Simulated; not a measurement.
# Eu2H2Os2, a composed functional: a self-consistent calculation at fixed positions

Program: an electronic-structure code (development build), plane waves with its own PAW datasets. The cell is a known structure type with other elements put in, at an estimated volume. It was generated, and needn't be a real material.

## Input

Lengths are in Å, energies in eV and positions fractional. Keys for the starting density, mixing and convergence are left out.

```yaml
crystal:
  lattice:
    - [3.64929904, 0.0, 0.0]
    - [0.0, 3.64929904, 0.0]
    - [0.0, 0.0, 8.01483298]
  atoms:
    - { symbol: Eu, position: [0.0, 0.5, 0.16], spin: 7.0 }
    - { symbol: Eu, position: [0.5, 0.0, 0.84], spin: 7.0 }
    - { symbol: H, position: [0.0, 0.0, 0.0], spin: 0.0 }
    - { symbol: H, position: [0.5, 0.5, 0.0], spin: 0.0 }
    - { symbol: Os, position: [0.0, 0.5, 0.675], spin: 2.0 }
    - { symbol: Os, position: [0.5, 0.0, 0.325], spin: 2.0 }
kpoints:
  mp_grid: { grid: [5, 5, 3], shift: [0, 0, 0] }
magnetization:
  spin_polarized: true
scf:
  occupations: { method: cold, width: 0.0849 }
hamiltonian:
  pseudopotentials: { kind: paw }
  xc: { exchange: pbesol, correlation: pbesol, exx: { coeff: 0.135 } }
basis:
  ecutwfc: 420
```

## Result

- Free energy: -39925.1324 eV per cell, -6654.1887 eV per atom (its zero depends on the PAW datasets)
- Energy extrapolated to zero smearing: -39925.1319 eV per cell
- Valence electrons: 68
- k-points at the start of the run: 12
- Spin: collinear
- Total spin moment of the cell: about 8.0 μB

Electrons near each atom are the smooth valence density's integral over a sphere (radii in Å: Eu 1.40, H 0.66, Os 1.40). The spheres may overlap, only waves up to 11 Å⁻¹ are summed, and the values aren't ionic charges. The spin moments are the program's own, from other spheres that don't overlap.

| Atom | Electrons | Spin moment, μB |
|---|---|---|
| Eu 1 | 15.01 | 6.21 |
| Eu 2 | 14.99 | 6.17 |
| H 3 | 0.68 | -0.07 |
| H 4 | 0.68 | -0.07 |
| Os 5 | 14.45 | -2.24 |
| Os 6 | 14.45 | -2.26 |

Long-wave Fourier components of the smooth valence density, as its integral over the cell times exp(-iG·r), in electrons:

| h k l | d, Å | Re | Im |
|---|---|---|---|
| 0 0 1 | 8.015 | 5.15 | 0.00 |
| 0 0 2 | 4.007 | -22.2 | -0.02 |
| 0 1 0 | 3.649 | -0.02 | 0.00 |
| 1 0 1 | 3.321 | 0.01 | -0.02 |
| 1 0 -1 | 3.321 | 0.01 | 0.02 |
| 0 1 2 | 2.698 | 0.01 | 28.7 |
| 0 1 -2 | 2.698 | 0.01 | -28.7 |
| 1 0 2 | 2.698 | -0.01 | -28.7 |
| 1 0 -2 | 2.698 | -0.01 | 28.7 |
| 0 0 3 | 2.672 | -0.02 | -0.01 |
| 1 1 0 | 2.580 | -30.4 | 0.00 |
| 1 -1 0 | 2.580 | -30.4 | 0.00 |
| 1 1 1 | 2.456 | -0.82 | 0.02 |
| 1 1 -1 | 2.456 | -0.82 | -0.02 |

This state isn't known to be the ground state.
